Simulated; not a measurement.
# Cu2Ag2Se2, PBEsol with spin-orbit coupling: a self-consistent calculation at fixed positions

Program: an electronic-structure code (development build), plane waves with its own PAW datasets. The cell is strained, with displaced atoms. It was generated, and needn't be a real material.

## Input

Lengths are in Å, energies in eV and positions fractional. Keys for the starting density, mixing and convergence are left out.

```yaml
crystal:
  lattice:
    - [4.233461, 0.002877, -0.018231]
    - [0.002852, 4.152512, 0.019907]
    - [-0.028023, 0.030863, 6.404682]
  atoms:
    - { symbol: Cu, position: [0.249516, 0.746084, 0.105848], spin: 1, spin_axis: [-0.00438, 0.00482, 0.99998] }
    - { symbol: Cu, position: [0.752784, 0.260366, 0.88747], spin: 1, spin_axis: [-0.00438, 0.00482, 0.99998] }
    - { symbol: Ag, position: [0.246105, 0.245263, 0.450729] }
    - { symbol: Ag, position: [0.745494, 0.748423, 0.560003] }
    - { symbol: Se, position: [0.245148, 0.248195, 0.871898] }
    - { symbol: Se, position: [0.751466, 0.743005, 0.121568] }
kpoints:
  mp_grid: { grid: [4, 4, 3], shift: [0.0, 0.5, 0.5] }
magnetization:
  noncollinear: true
  spin_orbit: true
scf:
  occupations: { method: gaussian, width: 0.0103 }
hamiltonian:
  pseudopotentials: { kind: paw_fr }
  xc: pbesol
basis:
  ecutwfc: 420
```

## Result

- Free energy: -39073.4621 eV per cell, -6512.2437 eV per atom (its zero depends on the PAW datasets)
- Energy extrapolated to zero smearing: -39073.4621 eV per cell
- Valence electrons: 108
- k-points at the start of the run: 48
- Spin: spinor wavefunctions, with every site's spin moment under 0.01 μB

Electrons near each atom are the smooth valence density's integral over a sphere (radii in Å: Cu 1.40, Ag 1.40, Se 1.40). The spheres may overlap, only waves up to 11 Å⁻¹ are summed, and the values aren't ionic charges.

| Atom | Electrons |
|---|---|
| Cu 1 | 19.12 |
| Cu 2 | 19.14 |
| Ag 3 | 17.86 |
| Ag 4 | 17.84 |
| Se 5 | 15.48 |
| Se 6 | 15.46 |

Long-wave Fourier components of the smooth valence density, as the integral over the cell of the density times exp(-iG·r), in electrons:

| h k l | d, Å | Re | Im |
|---|---|---|---|
| 0 0 1 | 6.404 | 15.6 | 2.09 |
| 1 0 0 | 4.233 | 0.79 | 0.01 |
| 0 1 0 | 4.152 | -1.58 | 0.03 |
| 1 0 -1 | 3.546 | 12.8 | 0.17 |
| 1 0 1 | 3.518 | -11.5 | 0.34 |
| 0 1 1 | 3.499 | 25.4 | 0.94 |
| 0 1 -1 | 3.469 | -28.5 | 1.21 |
| 0 0 2 | 3.202 | 26.3 | -1.14 |
| 1 1 0 | 2.966 | -17.6 | -2.79 |
| 1 -1 0 | 2.962 | 17.5 | -0.58 |
| 1 -1 -1 | 2.702 | -28.9 | -1.27 |
| 1 1 1 | 2.693 | 29.8 | -0.72 |
| 1 1 -1 | 2.691 | 27.8 | 0.51 |
| 1 -1 1 | 2.675 | -28.7 | -0.05 |

This state isn't known to be the ground state.
